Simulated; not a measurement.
# H4Ti2Fe2, a composed functional +U: a self-consistent calculation at fixed positions

Program: an electronic-structure code (development build), plane waves with its own PAW datasets. The cell matches entry 1525207 of the Crystallography Open Database, at 0.980 times its volume per atom.

## Input

Lengths are in Å, energies in eV and positions fractional. Keys for the starting density, mixing and convergence are left out.

```yaml
crystal:
  lattice:
    - [4.676164, 0.0, 0.0]
    - [-0.572592, 4.629968, 0.0]
    - [0.0, 0.0, 2.815829]
  atoms:
    - { symbol: H, position: [0.0, 0.0, 0.0] }
    - { symbol: Ti, position: [0.274, 0.231, 0.5] }
    - { symbol: Ti, position: [0.726, 0.769, 0.5] }
    - { symbol: H, position: [0.5, 0.0, 0.0] }
    - { symbol: H, position: [0.0, 0.5, 0.5] }
    - { symbol: H, position: [0.5, 0.5, 0.0] }
    - { symbol: Fe, position: [0.2, 0.736, 0.0] }
    - { symbol: Fe, position: [0.8, 0.264, 0.0] }
kpoints:
  mp_grid: { grid: [4, 4, 6], shift: [0.0, 0.5, 0.5] }
magnetization:
  spin_polarized: false
scf:
  occupations: { method: fermi_dirac, width: 0.0239 }
  lower_state_search: "off"
hamiltonian:
  pseudopotentials: { kind: paw }
  xc: { exchange: { rpw86: 0.45, b88: 0.55 }, correlation: lyp }
  hubbard:
    projectors: all-electron-ortho-atomic
    sites: [{ species: Ti, l: d, u: 2.09, j: 0.48 }]
basis:
  ecutwfc: 420
```

## Result

- Free energy: -14079.8855 eV per cell, -1759.9857 eV per atom (its zero depends on the PAW datasets)
- Energy extrapolated to zero smearing: -14079.8786 eV per cell
- Valence electrons: 60
- k-points at the start of the run: 24
- Spin: not polarised

Electrons near each atom are the smooth valence density's integral over a sphere (radii in Å: H 0.66, Ti 1.40, Fe 1.40). The spheres may overlap, only waves up to 11 Å⁻¹ are summed, and the values aren't ionic charges.

| Atom | Electrons |
|---|---|
| H 1 | 0.81 |
| Ti 2 | 11.17 |
| Ti 3 | 11.17 |
| H 4 | 0.76 |
| H 5 | 0.73 |
| H 6 | 0.73 |
| Fe 7 | 16.22 |
| Fe 8 | 16.22 |

Eigenvalues of the Hubbard occupation matrices (for one spin):

- Ti 2 3d: 0.17 0.23 0.31 0.37 0.43
- Ti 3 3d: 0.17 0.23 0.31 0.37 0.43

Long-wave Fourier components of the smooth valence density, as its integral over the cell times exp(-iG·r), in electrons:

| h k l | d, Å | Re | Im |
|---|---|---|---|
| 1 0 0 | 4.641 | 5.70 | 0.00 |
| 0 1 0 | 4.630 | -0.15 | 0.00 |
| 1 -1 0 | 3.499 | -8.56 | 0.00 |
| 1 1 0 | 3.093 | 6.61 | 0.00 |
| 0 0 1 | 2.816 | 9.57 | 0.00 |
| 1 0 1 | 2.407 | 6.82 | 0.00 |
| 1 0 -1 | 2.407 | 6.82 | 0.00 |
| 0 1 1 | 2.406 | -2.06 | 0.00 |
| 0 1 -1 | 2.406 | -2.06 | 0.00 |
| 2 0 0 | 2.320 | -24.5 | 0.00 |
| 0 2 0 | 2.315 | -28.0 | 0.00 |
| 1 -1 1 | 2.194 | -27.2 | 0.00 |
| 1 -1 -1 | 2.194 | -27.2 | 0.00 |
| 2 -1 0 | 2.185 | -13.7 | 0.00 |

This state isn't known to be the ground state.
